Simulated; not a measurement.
# YAg, a composed functional: a self-consistent calculation at fixed positions

Program: an electronic-structure code (development build), plane waves with its own PAW datasets. The cell is a known structure type with other elements put in, at an estimated volume. It was generated, and needn't be a real material.

## Input

Lengths are in Å, energies in eV and positions fractional. Keys for the starting density, mixing and convergence are left out.

```yaml
crystal:
  lattice:
    - [3.778703, 0.0, 0.0]
    - [0.0, 3.778703, 0.0]
    - [0.0, 0.0, 3.778703]
  atoms:
    - { symbol: "Y", position: [0.0, 0.0, 0.0] }
    - { symbol: Ag, position: [0.5, 0.5, 0.5] }
kpoints:
  mp_grid: { grid: [5, 5, 5], shift: [0.5, 0.5, 0.5] }
magnetization:
  spin_polarized: false
scf:
  occupations: { method: methfessel_paxton, width: 0.2997 }
  lower_state_search: "off"
hamiltonian:
  pseudopotentials: { kind: paw }
  xc: { exchange: { b88: 0.12, rpw86: 0.88 }, correlation: vwn5 }
basis:
  ecutwfc: 420
```

## Result

- Free energy: -11616.2733 eV per cell, -5808.1367 eV per atom (its zero depends on the PAW datasets)
- Energy extrapolated to zero smearing: -11616.2774 eV per cell
- Valence electrons: 30
- k-points at the start of the run: 10
- Spin: not polarised

Electrons near each atom are the smooth valence density's integral over a sphere (radii in Å: Y 1.40, Ag 1.40). The spheres may overlap, only waves up to 11 Å⁻¹ are summed, and the values aren't ionic charges.

| Atom | Electrons |
|---|---|
| Y 1 | 8.77 |
| Ag 2 | 18.10 |

Long-wave Fourier components of the smooth valence density, as its integral over the cell times exp(-iG·r), in electrons:

| h k l | d, Å | Re | Im |
|---|---|---|---|
| 0 0 1 | 3.779 | -8.08 | 0.00 |
| 0 1 0 | 3.779 | -8.08 | 0.00 |
| 1 0 0 | 3.779 | -8.08 | 0.00 |
| 0 1 1 | 2.672 | 16.0 | 0.00 |
| 0 1 -1 | 2.672 | 16.0 | 0.00 |
| 1 0 1 | 2.672 | 16.0 | 0.00 |
| 1 0 -1 | 2.672 | 16.0 | 0.00 |
| 1 1 0 | 2.672 | 16.0 | 0.00 |
| 1 -1 0 | 2.672 | 16.0 | 0.00 |
| 1 1 1 | 2.182 | -5.83 | 0.00 |
| 1 1 -1 | 2.182 | -5.83 | 0.00 |
| 1 -1 1 | 2.182 | -5.83 | 0.00 |
| 1 -1 -1 | 2.182 | -5.83 | 0.00 |
| 0 0 2 | 1.889 | 10.2 | 0.00 |

This state isn't known to be the ground state.
